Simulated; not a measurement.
# ClBi2O4Al, BLYP: a self-consistent calculation at fixed positions

Program: an electronic-structure code (development build), plane waves with its own PAW datasets. The cell is a known structure type with other elements put in, then strained and with its atoms displaced. It was generated, and needn't be a real material.

## Input

Lengths are in Å, energies in eV and positions fractional. Keys for the starting density, mixing and convergence are left out.

```yaml
crystal:
  lattice:
    - [3.908807, -0.040435, 0.027611]
    - [-0.040435, 3.822799, 0.019803]
    - [0.063893, 0.045825, 8.845643]
  atoms:
    - { symbol: Cl, position: [0.018321, 0.985481, 0.497577] }
    - { symbol: Bi, position: [0.507855, 0.493009, 0.727066] }
    - { symbol: Bi, position: [0.502194, 0.512931, 0.276053] }
    - { symbol: O, position: [0.500338, 0.002375, 0.837273] }
    - { symbol: O, position: [0.001333, 0.494968, 0.842522] }
    - { symbol: O, position: [0.49791, 0.988694, 0.15275] }
    - { symbol: O, position: [0.005569, 0.496805, 0.155487] }
    - { symbol: Al, position: [0.986404, 0.0127, 0.990061] }
kpoints:
  mp_grid: { grid: [5, 5, 2], shift: [0.5, 0.5, 0.0] }
magnetization:
  spin_polarized: false
scf:
  occupations: { method: gaussian, width: 0.1203 }
  lower_state_search: "off"
hamiltonian:
  pseudopotentials: { kind: paw }
  xc: blyp
basis:
  ecutwfc: 420
```

## Result

- Free energy: -28754.4317 eV per cell, -3594.3040 eV per atom (its zero depends on the PAW datasets)
- Energy extrapolated to zero smearing: -28754.4317 eV per cell
- Valence electrons: 64
- k-points at the start of the run: 26
- Spin: not polarised

Electrons near each atom are the smooth valence density's integral over a sphere (radii in Å: Cl 1.28, Bi 1.40, O 0.95, Al 1.40). The spheres may overlap, only waves up to 11 Å⁻¹ are summed, and the values aren't ionic charges.

| Atom | Electrons |
|---|---|
| Cl 1 | 6.21 |
| Bi 2 | 12.84 |
| Bi 3 | 12.78 |
| O 4 | 5.71 |
| O 5 | 5.68 |
| O 6 | 5.66 |
| O 7 | 5.64 |
| Al 8 | 1.53 |

Long-wave Fourier components of the smooth valence density, as its integral over the cell times exp(-iG·r), in electrons:

| h k l | d, Å | Re | Im |
|---|---|---|---|
| 0 0 1 | 8.845 | 4.52 | 0.29 |
| 0 0 2 | 4.422 | -22.3 | 0.32 |
| 1 0 0 | 3.908 | -14.0 | -0.13 |
| 0 1 0 | 3.822 | -13.8 | 0.73 |
| 1 0 1 | 3.594 | -1.17 | 0.14 |
| 1 0 -1 | 3.556 | -0.17 | 0.51 |
| 0 1 1 | 3.522 | 0.68 | -0.41 |
| 0 1 -1 | 3.495 | -2.30 | -0.56 |
| 1 0 2 | 2.950 | 18.4 | -0.73 |
| 0 0 3 | 2.948 | -13.7 | -1.32 |
| 1 0 -2 | 2.908 | 18.3 | -0.76 |
| 0 1 2 | 2.907 | 18.1 | -0.26 |
| 0 1 -2 | 2.877 | 17.6 | 0.36 |
| 1 -1 0 | 2.762 | 0.41 | -0.17 |

This state isn't known to be the ground state.
